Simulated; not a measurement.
# O4Mg2Cd2Bi2, r2SCAN: a self-consistent calculation at fixed positions

Program: an electronic-structure code (development build), plane waves with its own PAW datasets. The cell is a known structure type with other elements put in, then strained and with its atoms displaced. It was generated, and needn't be a real material.

## Input

Lengths are in Å, energies in eV and positions fractional. Keys for the starting density, mixing and convergence are left out.

```yaml
crystal:
  lattice:
    - [7.436755, -0.008015, -0.040314]
    - [-0.004373, 4.059865, -0.022873]
    - [-1.218496, -0.031526, 5.970441]
  atoms:
    - { symbol: O, position: [0.89039, 0.234673, 0.529673] }
    - { symbol: O, position: [0.138437, 0.733001, 0.466776] }
    - { symbol: O, position: [0.401891, 0.229809, 0.551847] }
    - { symbol: O, position: [0.618469, 0.754565, 0.461678] }
    - { symbol: Mg, position: [0.796361, 0.761495, 0.048932] }
    - { symbol: Mg, position: [0.154092, 0.245408, 0.958794] }
    - { symbol: Cd, position: [0.932367, 0.798872, 0.675119] }
    - { symbol: Cd, position: [0.10586, 0.226327, 0.319786] }
    - { symbol: Bi, position: [0.620459, 0.289218, 0.333061] }
    - { symbol: Bi, position: [0.404704, 0.709765, 0.688151] }
kpoints:
  mp_grid: { grid: [3, 5, 3], shift: [0.0, 0.0, 0.0] }
magnetization:
  spin_polarized: false
scf:
  occupations: { method: fermi_dirac }
  lower_state_search: "off"
hamiltonian:
  pseudopotentials: { kind: paw }
  xc: r2scan
basis:
  ecutwfc: 500
```

## Result

- Free energy: -47479.6646 eV per cell, -4747.9665 eV per atom (its zero depends on the PAW datasets)
- Energy extrapolated to zero smearing: -47479.6155 eV per cell
- Valence electrons: 114
- k-points at the start of the run: 23
- Spin: not polarised

Electrons near each atom are the smooth valence density's integral over a sphere (radii in Å: O 0.95, Mg 1.40, Cd 1.40, Bi 1.40). The spheres may overlap, only waves up to 11 Å⁻¹ are summed, and the values aren't ionic charges.

| Atom | Electrons |
|---|---|
| O 1 | 5.74 |
| O 2 | 5.70 |
| O 3 | 5.73 |
| O 4 | 5.74 |
| Mg 5 | 8.86 |
| Mg 6 | 9.04 |
| Cd 7 | 19.04 |
| Cd 8 | 18.95 |
| Bi 9 | 12.95 |
| Bi 10 | 12.86 |

Long-wave Fourier components of the smooth valence density, as its integral over the cell times exp(-iG·r), in electrons:

| h k l | d, Å | Re | Im |
|---|---|---|---|
| 1 0 0 | 7.278 | 18.2 | -1.14 |
| 0 0 1 | 5.963 | -31.1 | 0.37 |
| 1 0 -1 | 5.162 | 1.02 | 0.62 |
| 1 0 1 | 4.209 | 3.24 | 1.16 |
| 0 1 0 | 4.060 | 3.66 | -0.54 |
| 2 0 0 | 3.639 | 10.7 | -7.20 |
| 1 -1 0 | 3.552 | 25.5 | 2.92 |
| 1 1 0 | 3.539 | -7.50 | -0.88 |
| 2 0 -1 | 3.436 | 21.9 | -10.2 |
| 0 1 -1 | 3.373 | 31.1 | -1.40 |
| 0 1 1 | 3.339 | -32.8 | 2.61 |
| 1 1 -1 | 3.201 | -1.23 | -7.84 |
| 1 -1 -1 | 3.181 | 4.64 | 3.06 |
| 1 0 -2 | 2.982 | -10.6 | 3.88 |

This state isn't known to be the ground state.
